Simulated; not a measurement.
# Ni2SrSb2, a composed functional: a self-consistent calculation at fixed positions

Program: an electronic-structure code (development build), plane waves with its own PAW datasets. The cell is disordered. It was generated, and needn't be a real material.

## Input

Lengths are in Å, energies in eV and positions fractional. Keys for the starting density, mixing and convergence are left out.

```yaml
crystal:
  lattice:
    - [4.330484, 0.3284, 0.016209]
    - [0.633549, 5.006528, -1.049061]
    - [-0.612639, 0.610073, 5.098986]
  atoms:
    - { symbol: Ni, position: [0.526543, 0.406003, 0.470938] }
    - { symbol: Ni, position: [0.089546, 0.510489, 0.778441] }
    - { symbol: Sr, position: [0.599596, 0.814323, 0.115691] }
    - { symbol: Sb, position: [0.946319, 0.026665, 0.696401] }
    - { symbol: Sb, position: [0.022315, 0.261599, 0.197302] }
kpoints:
  mp_grid: { grid: [4, 4, 4], shift: [0.0, 0.5, 0.0] }
magnetization:
  spin_polarized: false
scf:
  occupations: { method: fermi_dirac }
  lower_state_search: "off"
hamiltonian:
  pseudopotentials: { kind: paw }
  xc: { exchange: { b88: 0.6, slater: 0.4 }, correlation: pbesol }
basis:
  ecutwfc: 420
```

## Result

- Free energy: -27971.9359 eV per cell, -5594.3872 eV per atom (its zero depends on the PAW datasets)
- Energy extrapolated to zero smearing: -27971.8622 eV per cell
- Valence electrons: 76
- k-points at the start of the run: 32
- Spin: not polarised

Electrons near each atom are the smooth valence density's integral over a sphere (radii in Å: Ni 1.38, Sr 1.40, Sb 1.40). The spheres may overlap, only waves up to 11 Å⁻¹ are summed, and the values aren't ionic charges.

| Atom | Electrons |
|---|---|
| Ni 1 | 17.44 |
| Ni 2 | 17.45 |
| Sr 3 | 8.17 |
| Sb 4 | 13.21 |
| Sb 5 | 13.31 |

Long-wave Fourier components of the smooth valence density, as the integral over the cell of the density times exp(-iG·r), in electrons:

| h k l | d, Å | Re | Im |
|---|---|---|---|
| 0 0 1 | 5.125 | -7.67 | 8.14 |
| 0 1 0 | 5.038 | -15.7 | -15.4 |
| 1 0 0 | 4.243 | 14.2 | 0.22 |
| 0 1 -1 | 3.750 | 14.8 | 13.0 |
| 1 1 0 | 3.592 | 4.55 | 3.62 |
| 0 1 1 | 3.454 | 0.42 | 5.59 |
| 1 0 -1 | 3.420 | 7.36 | -19.9 |
| 1 1 -1 | 3.145 | -2.53 | -9.25 |
| 1 0 1 | 3.136 | 18.3 | 13.4 |
| 1 -1 0 | 2.983 | 7.21 | 14.5 |
| 1 1 1 | 2.773 | -36.5 | -9.49 |
| 1 -1 -1 | 2.593 | -11.1 | 20.8 |
| 1 -1 1 | 2.563 | -13.6 | 6.33 |
| 0 0 2 | 2.563 | -11.7 | -4.44 |

This state isn't known to be the ground state. Spin polarisation was switched off, and a magnetic state may lie much lower.
